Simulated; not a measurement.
# Ni2SrSb2, a composed functional: a self-consistent calculation at fixed positions

Program: an electronic-structure code (development build), plane waves with its own PAW datasets. The cell is strained, with displaced atoms. It was generated, and needn't be a real material.

## Input

Lengths are in Å, energies in eV and positions fractional. Keys for the starting density, mixing and convergence are left out.

```yaml
crystal:
  lattice:
    - [0.043481, 4.587638, 0.128504]
    - [4.36987, 0.043481, -0.031558]
    - [2.244799, 2.160322, -5.581643]
  atoms:
    - { symbol: Ni, position: [0.775461, 0.251445, 0.509506], spin: 2.0 }
    - { symbol: Ni, position: [0.250995, 0.740835, 0.491797], spin: 2.0 }
    - { symbol: Sr, position: [0.994459, 0.980388, 0.008895] }
    - { symbol: Sb, position: [0.379287, 0.381624, 0.244465] }
    - { symbol: Sb, position: [0.647907, 0.634165, 0.76061] }
kpoints:
  mp_grid: { grid: [4, 5, 3], shift: [0, 0, 0] }
magnetization:
  spin_polarized: true
scf:
  occupations: { method: cold, width: 0.0253 }
hamiltonian:
  pseudopotentials: { kind: paw }
  xc: { preset: r2scan0, exx: 0.059 }
basis:
  ecutwfc: 500
```

## Result

- Free energy: -28244.3216 eV per cell, -5648.8643 eV per atom (its zero depends on the PAW datasets)
- Energy extrapolated to zero smearing: -28244.3216 eV per cell
- Valence electrons: 76
- k-points at the start of the run: 31
- Spin: collinear
- Total spin moment of the cell: about 0.9 μB

Electrons near each atom are the smooth valence density's integral over a sphere (radii in Å: Ni 1.38, Sr 1.40, Sb 1.40). The spheres may overlap, only waves up to 11 Å⁻¹ are summed, and the values aren't ionic charges. The spin moments are the program's own, from other spheres that don't overlap.

| Atom | Electrons | Spin moment, μB |
|---|---|---|
| Ni 1 | 17.45 | 0.50 |
| Ni 2 | 17.46 | 0.44 |
| Sr 3 | 8.03 | 0.00 |
| Sb 4 | 13.27 | 0.02 |
| Sb 5 | 13.27 | 0.02 |

Long-wave Fourier components of the smooth valence density, as the integral over the cell of the density times exp(-iG·r), in electrons:

| h k l | d, Å | Re | Im |
|---|---|---|---|
| 0 0 1 | 5.623 | -24.1 | -0.31 |
| 1 0 0 | 4.328 | -6.12 | 1.32 |
| 1 0 1 | 4.163 | -15.0 | 1.99 |
| 0 1 1 | 4.093 | -7.45 | 1.55 |
| 0 1 0 | 4.052 | -10.2 | 1.51 |
| 1 1 1 | 3.194 | -4.50 | -0.55 |
| 1 -1 0 | 3.131 | -4.61 | 1.92 |
| 1 0 -1 | 2.984 | 16.6 | -0.41 |
| 0 1 2 | 2.866 | 11.1 | -0.88 |
| 1 0 2 | 2.825 | 19.0 | -1.94 |
| 0 1 -1 | 2.824 | 14.9 | 0.35 |
| 0 0 2 | 2.812 | 13.6 | -0.14 |
| 1 1 0 | 2.811 | 29.3 | -0.72 |
| 1 -1 -1 | 2.794 | 30.4 | -2.87 |

This state isn't known to be the ground state.
